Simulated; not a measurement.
# F6K3V, PBE: a self-consistent calculation at fixed positions

Program: an electronic-structure code (development build), plane waves with its own PAW datasets. The cell is a known structure type with other elements put in, then strained and with its atoms displaced. It was generated, and needn't be a real material.

## Input

Lengths are in Å, energies in eV and positions fractional. Keys for the starting density, mixing and convergence are left out.

```yaml
crystal:
  lattice:
    - [-0.057271, 4.521271, 4.557252]
    - [4.290167, -0.072941, 4.572922]
    - [4.150794, 4.397568, 0.066432]
  atoms:
    - { symbol: F, position: [0.808492, 0.208771, 0.209097] }
    - { symbol: F, position: [0.222375, 0.785741, 0.19327] }
    - { symbol: F, position: [0.21182, 0.777452, 0.764306] }
    - { symbol: F, position: [0.801454, 0.219316, 0.78646] }
    - { symbol: F, position: [0.219121, 0.232609, 0.769991] }
    - { symbol: F, position: [0.783419, 0.780669, 0.223393] }
    - { symbol: K, position: [0.511194, 0.485384, 0.497931] }
    - { symbol: V, position: [0.001634, 0.995288, 0.984981] }
    - { symbol: K, position: [0.254364, 0.229945, 0.249356] }
    - { symbol: K, position: [0.741247, 0.739382, 0.742195] }
kpoints:
  mp_grid: { grid: [4, 4, 4], shift: [0.5, 0.5, 0.0] }
magnetization:
  spin_polarized: false
scf:
  occupations: { method: fermi_dirac }
  lower_state_search: "off"
hamiltonian:
  pseudopotentials: { kind: paw }
  xc: pbe
basis:
  ecutwfc: 420
```

## Result

- Free energy: -12386.6836 eV per cell, -1238.6684 eV per atom (its zero depends on the PAW datasets)
- Energy extrapolated to zero smearing: -12386.4986 eV per cell
- Valence electrons: 82
- k-points at the start of the run: 32
- Spin: not polarised

Electrons near each atom are the smooth valence density's integral over a sphere (radii in Å: F 0.96, K 1.40, V 1.40). The spheres may overlap, only waves up to 11 Å⁻¹ are summed, and the values aren't ionic charges.

| Atom | Electrons |
|---|---|
| F 1 | 6.75 |
| F 2 | 6.72 |
| F 3 | 6.75 |
| F 4 | 6.76 |
| F 5 | 6.70 |
| F 6 | 6.71 |
| K 7 | 7.95 |
| V 8 | 13.44 |
| K 9 | 7.78 |
| K 10 | 7.78 |

Long-wave Fourier components of the smooth valence density, as its integral over the cell times exp(-iG·r), in electrons:

| h k l | d, Å | Re | Im |
|---|---|---|---|
| 0 1 0 | 5.195 | 11.6 | -0.29 |
| 1 0 0 | 5.167 | 12.8 | -0.19 |
| 1 1 1 | 5.075 | 12.1 | 0.83 |
| 0 0 1 | 4.975 | 11.1 | 1.34 |
| 1 1 0 | 4.531 | 17.2 | -1.96 |
| 1 0 1 | 4.492 | 18.2 | 0.47 |
| 0 1 1 | 4.245 | 17.2 | -0.82 |
| 2 1 1 | 3.209 | 15.6 | 3.65 |
| 0 1 -1 | 3.171 | 14.9 | 1.64 |
| 1 -1 0 | 3.158 | 15.6 | -0.03 |
| 1 2 1 | 3.128 | 13.7 | 3.43 |
| 1 0 -1 | 3.069 | 14.5 | -1.22 |
| 1 1 2 | 3.018 | 14.7 | 1.61 |
| 2 0 1 | 2.736 | 3.70 | 1.70 |

This state isn't known to be the ground state.
